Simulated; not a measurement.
# Pd2Eu2Tl3Hg, PBE: a self-consistent calculation at fixed positions

Program: an electronic-structure code (development build), plane waves with its own PAW datasets. The cell is a crystal's, with a point defect. It was generated, and needn't be a real material.

## Input

Lengths are in Å, energies in eV and positions fractional. Keys for the starting density, mixing and convergence are left out.

```yaml
crystal:
  lattice:
    - [4.363617, -0.013406, 0.002153]
    - [2.19798, -5.264762, 0.009557]
    - [-0.003914, 0.012778, -7.917923]
  atoms:
    - { symbol: Pd, position: [0.298825, 0.449882, 0.729233] }
    - { symbol: Pd, position: [0.699543, 0.573927, 0.260003] }
    - { symbol: Eu, position: [0.527858, 0.887278, 0.739578] }
    - { symbol: Eu, position: [0.368653, 0.077482, 0.227287] }
    - { symbol: Tl, position: [0.103133, 0.679474, 0.407183] }
    - { symbol: Tl, position: [0.903418, 0.273219, 0.946002] }
    - { symbol: Tl, position: [0.883616, 0.313381, 0.52622] }
    - { symbol: Hg, position: [0.094113, 0.731839, 0.047394] }
kpoints:
  mp_grid: { grid: [5, 4, 3], shift: [0.0, 0.5, 0.0] }
magnetization:
  spin_polarized: false
scf:
  occupations: { method: fermi_dirac }
  lower_state_search: "off"
hamiltonian:
  pseudopotentials: { kind: paw }
  xc: pbe
basis:
  ecutwfc: 420
```

## Result

- Free energy: -79612.4927 eV per cell, -9951.5616 eV per atom (its zero depends on the PAW datasets)
- Energy extrapolated to zero smearing: -79611.5977 eV per cell
- Valence electrons: 129
- k-points at the start of the run: 30
- Spin: not polarised

Electrons near each atom are the smooth valence density's integral over a sphere (radii in Å: Pd 1.40, Eu 1.40, Tl 1.40, Hg 1.40). The spheres may overlap, only waves up to 11 Å⁻¹ are summed, and the values aren't ionic charges.

| Atom | Electrons |
|---|---|
| Pd 1 | 17.33 |
| Pd 2 | 17.68 |
| Eu 3 | 14.73 |
| Eu 4 | 14.86 |
| Tl 5 | 11.64 |
| Tl 6 | 11.41 |
| Tl 7 | 11.53 |
| Hg 8 | 18.71 |

Long-wave Fourier components of the smooth valence density, as its integral over the cell times exp(-iG·r), in electrons:

| h k l | d, Å | Re | Im |
|---|---|---|---|
| 0 0 1 | 7.918 | 5.39 | -6.05 |
| 0 1 0 | 5.258 | -18.1 | 11.0 |
| 0 1 -1 | 4.387 | -3.37 | 7.05 |
| 0 1 1 | 4.374 | 18.4 | 5.93 |
| 1 1 0 | 4.039 | -7.98 | -4.18 |
| 1 0 0 | 4.022 | 5.29 | -9.61 |
| 0 0 2 | 3.959 | -19.1 | -4.37 |
| 1 1 -1 | 3.601 | 17.3 | 3.56 |
| 1 1 1 | 3.595 | -7.50 | 6.54 |
| 1 0 1 | 3.586 | 14.1 | -12.0 |
| 1 0 -1 | 3.585 | -0.95 | 2.25 |
| 0 1 -2 | 3.168 | -1.51 | 1.26 |
| 0 1 2 | 3.158 | 1.30 | -6.10 |
| 1 1 -2 | 2.830 | 22.5 | 6.10 |

This state isn't known to be the ground state.
